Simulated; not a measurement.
# CaMnO3, PBE0: a self-consistent calculation at fixed positions

Program: an electronic-structure code (development build), plane waves with its own PAW datasets. The cell is a known structure type with other elements put in, then strained and with its atoms displaced. It was generated, and needn't be a real material.

## Input

Lengths are in Å, energies in eV and positions fractional. Keys for the starting density, mixing and convergence are left out.

```yaml
crystal:
  lattice:
    - [3.840395, -0.025135, -0.00661]
    - [-0.025135, 3.959429, -0.016678]
    - [-0.00661, -0.016678, 3.88954]
  atoms:
    - { symbol: Ca, position: [0.993898, 0.009658, 0.995748] }
    - { symbol: Mn, position: [0.494951, 0.510081, 0.489048], spin: 4.5 }
    - { symbol: O, position: [0.492103, 0.50968, 0.998392] }
    - { symbol: O, position: [0.001683, 0.493758, 0.492273] }
    - { symbol: O, position: [0.500832, 0.99819, 0.498834] }
kpoints:
  mp_grid: { grid: [5, 5, 5], shift: [0, 0, 0] }
magnetization:
  spin_polarized: true
scf:
  occupations: { method: gaussian, width: 0.0694 }
hamiltonian:
  pseudopotentials: { kind: paw }
  xc: pbe0
basis:
  ecutwfc: 420
```

## Result

- Free energy: -7420.9891 eV per cell, -1484.1978 eV per atom (its zero depends on the PAW datasets)
- Energy extrapolated to zero smearing: -7420.9891 eV per cell
- Valence electrons: 43
- k-points at the start of the run: 63
- Spin: collinear
- Total spin moment of the cell: about 3.0 μB

Electrons near each atom are the smooth valence density's integral over a sphere (radii in Å: Ca 1.40, Mn 1.40, O 0.95). The spheres may overlap, only waves up to 11 Å⁻¹ are summed, and the values aren't ionic charges. The spin moments are the program's own, from other spheres that don't overlap.

| Atom | Electrons | Spin moment, μB |
|---|---|---|
| Ca 1 | 8.27 | 0.00 |
| Mn 2 | 15.24 | 2.65 |
| O 3 | 5.70 | 0.01 |
| O 4 | 5.71 | 0.02 |
| O 5 | 5.68 | -0.03 |

Long-wave Fourier components of the smooth valence density, as its integral over the cell times exp(-iG·r), in electrons:

| h k l | d, Å | Re | Im |
|---|---|---|---|
| 0 1 0 | 3.959 | -9.96 | 0.50 |
| 0 0 1 | 3.889 | -9.89 | -0.85 |
| 1 0 0 | 3.840 | -9.88 | -0.39 |
| 0 1 -1 | 2.786 | 10.4 | -1.50 |
| 1 -1 0 | 2.774 | 10.4 | 2.22 |
| 0 1 1 | 2.763 | 10.5 | 0.39 |
| 1 1 0 | 2.739 | 10.4 | -0.62 |
| 1 0 -1 | 2.737 | 10.4 | -0.27 |
| 1 0 1 | 2.728 | 10.3 | 0.90 |
| 1 -1 1 | 2.262 | 6.60 | -0.47 |
| 1 -1 -1 | 2.255 | 6.46 | 0.00 |
| 1 1 -1 | 2.248 | 6.51 | 0.49 |
| 1 1 1 | 2.231 | 6.39 | 0.02 |
| 0 2 0 | 1.980 | 19.6 | -1.41 |

This state isn't known to be the ground state.
